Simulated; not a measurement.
# Mo2Te2Co2O, r2SCAN +U: a self-consistent calculation at fixed positions

Program: an electronic-structure code (development build), plane waves with its own PAW datasets. The cell is a crystal's, with a point defect. It was generated, and needn't be a real material.

## Input

Lengths are in Å, energies in eV and positions fractional. Keys for the starting density, mixing and convergence are left out.

```yaml
crystal:
  lattice:
    - [5.539402, -0.087319, -0.02849]
    - [-0.084135, 5.223474, -0.016365]
    - [-0.048052, -0.028646, 9.186708]
  atoms:
    - { symbol: Mo, position: [0.999537, 0.984989, 0.549925], spin: 2.0 }
    - { symbol: Mo, position: [0.514896, 0.518466, 0.450422], spin: 2.0 }
    - { symbol: Te, position: [0.965327, 0.98444, 0.007498], spin: 0.0 }
    - { symbol: Te, position: [0.52578, 0.539668, 0.977524], spin: 0.0 }
    - { symbol: Co, position: [0.049088, 0.50395, 0.261238], spin: 3.0 }
    - { symbol: Co, position: [0.496947, 0.026217, 0.739964], spin: 3.0 }
    - { symbol: O, position: [0.006937, 0.570151, 0.792257], spin: 0.0 }
kpoints:
  mp_grid: { grid: [3, 4, 2], shift: [0.5, 0.5, 0.0] }
magnetization:
  spin_polarized: true
scf:
  occupations: { method: fermi_dirac }
hamiltonian:
  pseudopotentials: { kind: paw }
  xc: r2scan
  hubbard:
    projectors: all-electron-ortho-atomic
    sites:
      - { species: Co, l: d, u_eff: 2.19 }
      - { species: Mo, l: d, u_eff: 0.59 }
basis:
  ecutwfc: 500
```

## Result

- Free energy: -34736.7877 eV per cell, -4962.3982 eV per atom (its zero depends on the PAW datasets)
- Energy extrapolated to zero smearing: -34736.7139 eV per cell
- Valence electrons: 100
- k-points at the start of the run: 12
- Spin: collinear
- Total spin moment of the cell: about -1.5 μB

Electrons near each atom are the smooth valence density's integral over a sphere (radii in Å: Mo 1.40, Te 1.40, Co 1.39, O 0.95). The spheres may overlap, only waves up to 11 Å⁻¹ are summed, and the values aren't ionic charges. The spin moments are the program's own, from other spheres that don't overlap.

| Atom | Electrons | Spin moment, μB |
|---|---|---|
| Mo 1 | 12.05 | 3.88 |
| Mo 2 | 12.10 | -3.89 |
| Te 3 | 13.78 | -0.21 |
| Te 4 | 13.80 | 0.05 |
| Co 5 | 15.73 | -2.21 |
| Co 6 | 15.71 | 2.24 |
| O 7 | 5.20 | -1.31 |

Long-wave Fourier components of the smooth valence density, as its integral over the cell times exp(-iG·r), in electrons:

| h k l | d, Å | Re | Im |
|---|---|---|---|
| 0 0 1 | 9.186 | 4.43 | 7.09 |
| 1 0 0 | 5.537 | 4.76 | 0.94 |
| 0 1 0 | 5.221 | -4.85 | 7.09 |
| 1 0 -1 | 4.764 | 5.11 | 23.4 |
| 1 0 1 | 4.720 | -2.58 | -15.3 |
| 0 0 2 | 4.593 | 7.60 | 5.16 |
| 0 1 -1 | 4.552 | -0.98 | -25.5 |
| 0 1 1 | 4.527 | -0.41 | 31.2 |
| 1 -1 0 | 3.861 | 9.52 | 1.14 |
| 1 1 0 | 3.740 | 7.89 | 6.79 |
| 1 -1 -1 | 3.562 | -3.55 | 5.83 |
| 1 -1 1 | 3.556 | 12.9 | -1.49 |
| 1 0 -2 | 3.554 | -3.24 | 17.3 |
| 1 0 2 | 3.517 | -3.32 | 0.99 |

This state isn't known to be the ground state.
